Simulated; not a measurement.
# FeF6Rb2K, PBE: a self-consistent calculation at fixed positions

Program: an electronic-structure code (development build), plane waves with its own PAW datasets. The cell is a known structure type with other elements put in, at an estimated volume. It was generated, and needn't be a real material.

## Input

Lengths are in Å, energies in eV and positions fractional. Keys for the starting density, mixing and convergence are left out.

```yaml
crystal:
  lattice:
    - [0.0, 4.331216, 4.331216]
    - [4.331216, 0.0, 4.331216]
    - [4.331216, 4.331216, 0.0]
  atoms:
    - { symbol: Fe, position: [0.0, 0.0, 0.0] }
    - { symbol: F, position: [0.7716, 0.2284, 0.2284] }
    - { symbol: F, position: [0.2284, 0.7716, 0.2284] }
    - { symbol: F, position: [0.2284, 0.7716, 0.7716] }
    - { symbol: F, position: [0.7716, 0.2284, 0.7716] }
    - { symbol: F, position: [0.2284, 0.2284, 0.7716] }
    - { symbol: F, position: [0.7716, 0.7716, 0.2284] }
    - { symbol: Rb, position: [0.25, 0.25, 0.25] }
    - { symbol: Rb, position: [0.75, 0.75, 0.75] }
    - { symbol: K, position: [0.5, 0.5, 0.5] }
kpoints:
  mp_grid: { grid: [4, 4, 4], shift: [0.0, 0.0, 0.0] }
magnetization:
  spin_polarized: false
scf:
  occupations: { method: fermi_dirac }
  lower_state_search: "off"
hamiltonian:
  pseudopotentials: { kind: paw }
  xc: pbe
basis:
  ecutwfc: 420
```

## Result

- Free energy: -17410.7497 eV per cell, -1741.0750 eV per atom (its zero depends on the PAW datasets)
- Energy extrapolated to zero smearing: -17410.6159 eV per cell
- Valence electrons: 85
- k-points at the start of the run: 8
- Spin: not polarised

Electrons near each atom are the smooth valence density's integral over a sphere (radii in Å: Fe 1.40, F 0.96, Rb 1.40, K 1.40). The spheres may overlap, only waves up to 11 Å⁻¹ are summed, and the values aren't ionic charges.

| Atom | Electrons |
|---|---|
| Fe 1 | 15.97 |
| F 2 | 6.68 |
| F 3 | 6.68 |
| F 4 | 6.68 |
| F 5 | 6.68 |
| F 6 | 6.68 |
| F 7 | 6.68 |
| Rb 8 | 7.46 |
| Rb 9 | 7.46 |
| K 10 | 8.06 |

Long-wave Fourier components of the smooth valence density, as its integral over the cell times exp(-iG·r), in electrons:

| h k l | d, Å | Re | Im |
|---|---|---|---|
| 0 0 1 | 5.001 | 11.9 | 0.00 |
| 0 1 0 | 5.001 | 11.9 | 0.00 |
| 1 0 0 | 5.001 | 11.9 | 0.00 |
| 1 1 1 | 5.001 | 11.9 | 0.00 |
| 0 1 1 | 4.331 | 20.9 | 0.00 |
| 1 0 1 | 4.331 | 20.9 | 0.00 |
| 1 1 0 | 4.331 | 20.9 | 0.00 |
| 0 1 -1 | 3.063 | 14.8 | 0.00 |
| 1 0 -1 | 3.063 | 14.8 | 0.00 |
| 1 1 2 | 3.063 | 14.8 | 0.00 |
| 1 2 1 | 3.063 | 14.8 | 0.00 |
| 1 -1 0 | 3.063 | 14.8 | 0.00 |
| 2 1 1 | 3.063 | 14.8 | 0.00 |
| 0 1 2 | 2.612 | 4.64 | 0.00 |

This state isn't known to be the ground state.
